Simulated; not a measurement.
# F6Pd2, a composed functional: a self-consistent calculation at fixed positions

Program: an electronic-structure code (development build), plane waves with its own PAW datasets. The cell matches entry 2310600 of the Crystallography Open Database, at 1.047 times its volume per atom.

## Input

Lengths are in Å, energies in eV and positions fractional. Keys for the starting density, mixing and convergence are left out.

```yaml
crystal:
  lattice:
    - [5.60860234, 0.0, 0.0]
    - [3.30259087, 4.53313451, 0.0]
    - [3.30259087, 1.68003198, 4.21032053]
  atoms:
    - { symbol: F, position: [0.917, 0.583, 0.25] }
    - { symbol: F, position: [0.25, 0.917, 0.583] }
    - { symbol: F, position: [0.583, 0.25, 0.917] }
    - { symbol: F, position: [0.083, 0.417, 0.75] }
    - { symbol: F, position: [0.75, 0.083, 0.417] }
    - { symbol: F, position: [0.417, 0.75, 0.083] }
    - { symbol: Pd, position: [0.0, 0.0, 0.0] }
    - { symbol: Pd, position: [0.5, 0.5, 0.5] }
kpoints:
  mp_grid: { grid: [4, 4, 4], shift: [0.5, 0.5, 0.5] }
magnetization:
  spin_polarized: false
scf:
  occupations: { method: fermi_dirac }
  lower_state_search: "off"
hamiltonian:
  pseudopotentials: { kind: paw }
  xc: { exchange: r2scan, correlation: pbe }
basis:
  ecutwfc: 500
```

## Result

- Free energy: -18822.9366 eV per cell, -2352.8671 eV per atom (its zero depends on the PAW datasets)
- Energy extrapolated to zero smearing: -18822.8502 eV per cell
- Valence electrons: 78
- k-points at the start of the run: 10
- Spin: not polarised

Electrons near each atom are the smooth valence density's integral over a sphere (radii in Å: F 0.96, Pd 1.40). The spheres may overlap, only waves up to 11 Å⁻¹ are summed, and the values aren't ionic charges.

| Atom | Electrons |
|---|---|
| F 1 | 6.67 |
| F 2 | 6.67 |
| F 3 | 6.67 |
| F 4 | 6.67 |
| F 5 | 6.67 |
| F 6 | 6.67 |
| Pd 7 | 17.08 |
| Pd 8 | 17.08 |

Long-wave Fourier components of the smooth valence density, as the integral over the cell of the density times exp(-iG·r), in electrons:

| h k l | d, Å | Re | Im |
|---|---|---|---|
| 0 1 1 | 3.753 | 26.1 | 0.00 |
| 1 0 1 | 3.753 | 26.1 | 0.00 |
| 1 1 0 | 3.753 | 26.1 | 0.00 |
| 1 1 2 | 2.780 | 21.4 | 0.00 |
| 1 2 1 | 2.780 | 21.4 | 0.00 |
| 2 1 1 | 2.780 | 21.4 | 0.00 |
| 1 -1 0 | 2.543 | 5.13 | 0.00 |
| 0 1 -1 | 2.543 | 5.13 | 0.00 |
| 1 0 -1 | 2.543 | 5.13 | 0.00 |
| 2 2 2 | 2.389 | -9.47 | 0.00 |
| 0 1 2 | 2.245 | 23.1 | 0.00 |
| 0 2 1 | 2.245 | -23.1 | 0.00 |
| 1 0 2 | 2.245 | -23.1 | 0.00 |
| 1 2 0 | 2.245 | 23.1 | 0.00 |

This state isn't known to be the ground state.
